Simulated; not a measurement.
# Lu2Cu10, PBE: a self-consistent calculation at fixed positions

Program: an electronic-structure code (development build), plane waves with its own PAW datasets. The cell is a slab in vacuum. It was generated, and needn't be a real material.

## Input

Lengths are in Å, energies in eV and positions fractional. Keys for the starting density, mixing and convergence are left out.

```yaml
crystal:
  lattice:
    - [4.939993, 0.0, 0.0]
    - [0.030222, 7.003999, 0.0]
    - [0.0, 0.0, 20.76069477]
  atoms:
    - { symbol: Lu, position: [0.648758, 0.382836, 0.47607352] }
    - { symbol: Lu, position: [0.122849, 0.890792, 0.58826004] }
    - { symbol: Cu, position: [0.852437, 0.006177, 0.46915596] }
    - { symbol: Cu, position: [0.425534, 0.479979, 0.58946346] }
    - { symbol: Cu, position: [0.664886, 0.752011, 0.40942753] }
    - { symbol: Cu, position: [0.121899, 0.230259, 0.52070933] }
    - { symbol: Cu, position: [0.145827, 0.26696, 0.41618629] }
    - { symbol: Cu, position: [0.646637, 0.772479, 0.51467159] }
    - { symbol: Cu, position: [0.341322, 0.978501, 0.47188041] }
    - { symbol: Cu, position: [0.926505, 0.514851, 0.57952274] }
    - { symbol: Cu, position: [0.120735, 0.681696, 0.47395508] }
    - { symbol: Cu, position: [0.652056, 0.119828, 0.59057247] }
kpoints:
  mp_grid: { grid: [4, 3, 1], shift: [0.0, 0.5, 0.0] }
magnetization:
  spin_polarized: false
scf:
  occupations: { method: fermi_dirac, width: 0.0106 }
  lower_state_search: "off"
hamiltonian:
  pseudopotentials: { kind: paw }
  xc: pbe
efield:
  axis: 3
  dipole_correction: true
basis:
  ecutwfc: 420
```

## Result

- Free energy: -95710.3091 eV per cell, -7975.8591 eV per atom (its zero depends on the PAW datasets)
- Energy extrapolated to zero smearing: -95710.3044 eV per cell
- Valence electrons: 240
- k-points at the start of the run: 7
- Spin: not polarised

Electrons near each atom are the smooth valence density's integral over a sphere (radii in Å: Lu 1.40, Cu 1.40). The spheres may overlap, only waves up to 11 Å⁻¹ are summed, and the values aren't ionic charges.

| Atom | Electrons |
|---|---|
| Lu 1 | 22.90 |
| Lu 2 | 22.81 |
| Cu 3 | 18.99 |
| Cu 4 | 18.37 |
| Cu 5 | 18.47 |
| Cu 6 | 18.90 |
| Cu 7 | 18.49 |
| Cu 8 | 19.01 |
| Cu 9 | 18.90 |
| Cu 10 | 18.55 |
| Cu 11 | 18.50 |
| Cu 12 | 18.24 |

Long-wave Fourier components of the smooth valence density, as the integral over the cell of the density times exp(-iG·r), in electrons:

| h k l | d, Å | Re | Im |
|---|---|---|---|
| 0 0 1 | 20.761 | -219 | 13.1 |
| 0 0 2 | 10.380 | 165 | -19.4 |
| 0 1 0 | 7.004 | 9.37 | 4.27 |
| 0 0 3 | 6.920 | -93.0 | 15.0 |
| 0 1 1 | 6.636 | -7.93 | -7.13 |
| 0 1 -1 | 6.636 | -11.0 | -0.54 |
| 0 1 2 | 5.806 | 7.34 | 9.36 |
| 0 1 -2 | 5.806 | 12.2 | -3.86 |
| 0 0 4 | 5.190 | 26.0 | -0.49 |
| 1 0 0 | 4.940 | 9.78 | 6.72 |
| 0 1 3 | 4.923 | -7.90 | -11.3 |
| 0 1 -3 | 4.923 | -12.7 | 8.16 |
| 1 0 1 | 4.806 | -6.71 | -5.02 |
| 1 0 -1 | 4.806 | -12.0 | -7.74 |

This state isn't known to be the ground state.
